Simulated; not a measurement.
# Se4I4As4, r2SCAN: a self-consistent calculation at fixed positions

Program: an electronic-structure code (development build), plane waves with its own PAW datasets. The cell is disordered. It was generated, and needn't be a real material.

## Input

Lengths are in Å, energies in eV and positions fractional. Keys for the starting density, mixing and convergence are left out.

```yaml
crystal:
  lattice:
    - [7.328659, 0.379664, 0.581026]
    - [0.905146, 6.949143, -0.155513]
    - [0.12655, -0.768363, 7.868308]
  atoms:
    - { symbol: Se, position: [0.77672, 0.071398, 0.656119] }
    - { symbol: Se, position: [0.523727, 0.455051, 0.59749] }
    - { symbol: Se, position: [0.514556, 0.92973, 0.930281] }
    - { symbol: Se, position: [0.618054, 0.16945, 0.255406] }
    - { symbol: I, position: [0.322644, 0.393394, 0.946159] }
    - { symbol: I, position: [0.77966, 0.433246, 0.962002] }
    - { symbol: I, position: [0.07052, 0.097658, 0.145635] }
    - { symbol: I, position: [0.217915, 0.522918, 0.348046] }
    - { symbol: As, position: [0.17059, 0.801055, 0.781692] }
    - { symbol: As, position: [0.470091, 0.877829, 0.492679] }
    - { symbol: As, position: [0.141159, 0.225155, 0.622368] }
    - { symbol: As, position: [0.864821, 0.623271, 0.614189] }
kpoints:
  mp_grid: { grid: [3, 3, 3], shift: [0.5, 0.0, 0.0] }
magnetization:
  spin_polarized: false
scf:
  occupations: { method: gaussian, width: 0.2566 }
  lower_state_search: "off"
hamiltonian:
  pseudopotentials: { kind: paw }
  xc: r2scan
basis:
  ecutwfc: 500
```

## Result

- Free energy: -71473.4093 eV per cell, -5956.1174 eV per atom (its zero depends on the PAW datasets)
- Energy extrapolated to zero smearing: -71473.2253 eV per cell
- Valence electrons: 192
- k-points at the start of the run: 14
- Spin: not polarised

Electrons near each atom are the smooth valence density's integral over a sphere (radii in Å: Se 1.40, I 1.40, As 1.40). The spheres may overlap, only waves up to 11 Å⁻¹ are summed, and the values aren't ionic charges.

| Atom | Electrons |
|---|---|
| Se 1 | 14.59 |
| Se 2 | 14.65 |
| Se 3 | 14.59 |
| Se 4 | 14.58 |
| I 5 | 14.92 |
| I 6 | 14.96 |
| I 7 | 14.94 |
| I 8 | 14.96 |
| As 9 | 13.45 |
| As 10 | 13.43 |
| As 11 | 13.47 |
| As 12 | 13.48 |

Long-wave Fourier components of the smooth valence density, as its integral over the cell times exp(-iG·r), in electrons:

| h k l | d, Å | Re | Im |
|---|---|---|---|
| 0 0 1 | 7.803 | -8.82 | 28.0 |
| 1 0 0 | 7.198 | -13.9 | -6.99 |
| 0 1 0 | 6.835 | -2.19 | -20.6 |
| 1 0 1 | 5.615 | -5.20 | -0.17 |
| 0 1 -1 | 5.524 | 21.0 | -7.56 |
| 1 1 0 | 5.507 | 2.23 | 4.98 |
| 1 0 -1 | 5.016 | 9.22 | -4.90 |
| 0 1 1 | 4.828 | -11.8 | -15.3 |
| 1 1 -1 | 4.548 | -6.81 | -8.61 |
| 1 -1 0 | 4.543 | -10.0 | 10.8 |
| 1 1 1 | 4.453 | 12.2 | -10.1 |
| 1 -1 1 | 4.233 | 7.65 | -3.65 |
| 0 0 2 | 3.901 | 10.9 | -17.1 |
| 1 -1 -1 | 3.677 | -12.6 | -16.3 |

This state isn't known to be the ground state.
